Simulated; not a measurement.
# Li8Ca4, r2SCAN: a self-consistent calculation at fixed positions

Program: an electronic-structure code (development build), plane waves with its own PAW datasets. The cell is strained, with displaced atoms. It was generated, and needn't be a real material.

## Input

Lengths are in Å, energies in eV and positions fractional. Keys for the starting density, mixing and convergence are left out.

```yaml
crystal:
  lattice:
    - [6.338073, 0.031261, -0.317058]
    - [-3.141964, 5.791733, 0.21832]
    - [-0.516914, 0.112561, 10.549349]
  atoms:
    - { symbol: Li, position: [0.152474, 0.33196, 0.256929] }
    - { symbol: Li, position: [0.821807, 0.177199, 0.740008] }
    - { symbol: Li, position: [0.6421, 0.803752, 0.266441] }
    - { symbol: Li, position: [0.850045, 0.646874, 0.742921] }
    - { symbol: Li, position: [0.187483, 0.83764, 0.244226] }
    - { symbol: Li, position: [0.343383, 0.172771, 0.759211] }
    - { symbol: Ca, position: [0.326429, 0.654114, 0.05987] }
    - { symbol: Ca, position: [0.652357, 0.322012, 0.560414] }
    - { symbol: Ca, position: [0.32925, 0.656756, 0.428625] }
    - { symbol: Ca, position: [0.690341, 0.335674, 0.918561] }
    - { symbol: Li, position: [0.969407, 0.985706, 0.999877] }
    - { symbol: Li, position: [0.983185, 0.011806, 0.505113] }
kpoints:
  mp_grid: { grid: [3, 3, 2], shift: [0.0, 0.5, 0.5] }
magnetization:
  spin_polarized: false
scf:
  occupations: { method: fermi_dirac, width: 0.0799 }
  lower_state_search: "off"
hamiltonian:
  pseudopotentials: { kind: paw }
  xc: r2scan
basis:
  ecutwfc: 500
```

## Result

- Free energy: -8920.6547 eV per cell, -743.3879 eV per atom (its zero depends on the PAW datasets)
- Energy extrapolated to zero smearing: -8920.5428 eV per cell
- Valence electrons: 64
- k-points at the start of the run: 9
- Spin: not polarised

Electrons near each atom are the smooth valence density's integral over a sphere (radii in Å: Li 1.40, Ca 1.40). The spheres may overlap, only waves up to 11 Å⁻¹ are summed, and the values aren't ionic charges.

| Atom | Electrons |
|---|---|
| Li 1 | 2.53 |
| Li 2 | 2.64 |
| Li 3 | 2.58 |
| Li 4 | 2.55 |
| Li 5 | 2.56 |
| Li 6 | 2.57 |
| Ca 7 | 8.35 |
| Ca 8 | 8.39 |
| Ca 9 | 8.41 |
| Ca 10 | 8.42 |
| Li 11 | 2.39 |
| Li 12 | 2.42 |

Long-wave Fourier components of the smooth valence density, as its integral over the cell times exp(-iG·r), in electrons:

| h k l | d, Å | Re | Im |
|---|---|---|---|
| 0 0 1 | 10.508 | -0.72 | 0.66 |
| 0 1 0 | 5.806 | -10.2 | -0.94 |
| 1 0 0 | 5.574 | -8.25 | 0.41 |
| 1 -1 0 | 5.522 | -10.1 | 1.27 |
| 0 0 2 | 5.254 | 10.3 | 2.19 |
| 0 1 1 | 5.129 | 15.1 | 1.25 |
| 1 -1 -1 | 5.095 | -16.5 | 1.67 |
| 1 0 -1 | 5.089 | 17.2 | -0.49 |
| 0 1 -1 | 5.036 | -15.9 | 0.84 |
| 1 0 1 | 4.774 | -13.6 | 0.09 |
| 1 -1 1 | 4.704 | 14.2 | -0.79 |
| 1 -1 -2 | 4.005 | -4.88 | 2.86 |
| 1 0 -2 | 3.979 | -4.84 | 0.55 |
| 0 1 2 | 3.939 | -5.74 | -0.88 |

This state isn't known to be the ground state.
